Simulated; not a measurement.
# F6PdZn, PBE: a self-consistent calculation at fixed positions

Program: an electronic-structure code (development build), plane waves with its own PAW datasets. The cell is disordered. It was generated, and needn't be a real material.

## Input

Lengths are in Å, energies in eV and positions fractional. Keys for the starting density, mixing and convergence are left out.

```yaml
crystal:
  lattice:
    - [4.250269, -0.134255, 0.504977]
    - [-0.637324, 5.610717, 0.10898]
    - [1.38472, -0.504484, 4.639755]
  atoms:
    - { symbol: F, position: [0.246281, 0.340941, 0.226549] }
    - { symbol: F, position: [0.49801, 0.669383, 0.120128] }
    - { symbol: F, position: [0.847084, 0.804362, 0.553675] }
    - { symbol: F, position: [0.008136, 0.603724, 0.1735] }
    - { symbol: F, position: [0.190683, 0.948791, 0.193106] }
    - { symbol: F, position: [0.984366, 0.591108, 0.775313] }
    - { symbol: Pd, position: [0.824824, 0.139307, 0.968562] }
    - { symbol: Zn, position: [0.53011, 0.401699, 0.600089] }
kpoints:
  mp_grid: { grid: [5, 3, 4], shift: [0.0, 0.5, 0.5] }
magnetization:
  spin_polarized: false
scf:
  occupations: { method: cold, width: 0.0958 }
  lower_state_search: "off"
hamiltonian:
  pseudopotentials: { kind: paw }
  xc: pbe
basis:
  ecutwfc: 420
```

## Result

- Free energy: -15124.3278 eV per cell, -1890.5410 eV per atom (its zero depends on the PAW datasets)
- Energy extrapolated to zero smearing: -15124.3314 eV per cell
- Valence electrons: 72
- k-points at the start of the run: 30
- Spin: not polarised

Electrons near each atom are the smooth valence density's integral over a sphere (radii in Å: F 0.96, Pd 1.40, Zn 1.40). The spheres may overlap, only waves up to 11 Å⁻¹ are summed, and the values aren't ionic charges.

| Atom | Electrons |
|---|---|
| F 1 | 6.51 |
| F 2 | 6.46 |
| F 3 | 6.48 |
| F 4 | 6.45 |
| F 5 | 6.46 |
| F 6 | 6.49 |
| Pd 7 | 16.64 |
| Zn 8 | 10.50 |

Long-wave Fourier components of the smooth valence density, as its integral over the cell times exp(-iG·r), in electrons:

| h k l | d, Å | Re | Im |
|---|---|---|---|
| 0 1 0 | 5.579 | -7.44 | -2.01 |
| 0 0 1 | 4.456 | 11.9 | -5.00 |
| 1 0 0 | 3.907 | 8.69 | 7.37 |
| 1 0 1 | 3.745 | -6.78 | 2.38 |
| 0 1 -1 | 3.601 | 5.26 | -2.12 |
| 0 1 1 | 3.374 | 11.8 | -7.67 |
| 1 -1 0 | 3.369 | 5.18 | -0.46 |
| 1 -1 1 | 3.361 | -11.1 | 15.1 |
| 1 1 0 | 3.055 | 8.46 | 10.3 |
| 1 1 1 | 2.908 | 0.00 | -2.76 |
| 0 2 0 | 2.789 | -0.66 | -6.09 |
| 1 0 -1 | 2.497 | 21.3 | 1.92 |
| 0 2 -1 | 2.439 | -1.26 | -22.6 |
| 1 -2 1 | 2.425 | -15.7 | 1.27 |

This state isn't known to be the ground state.
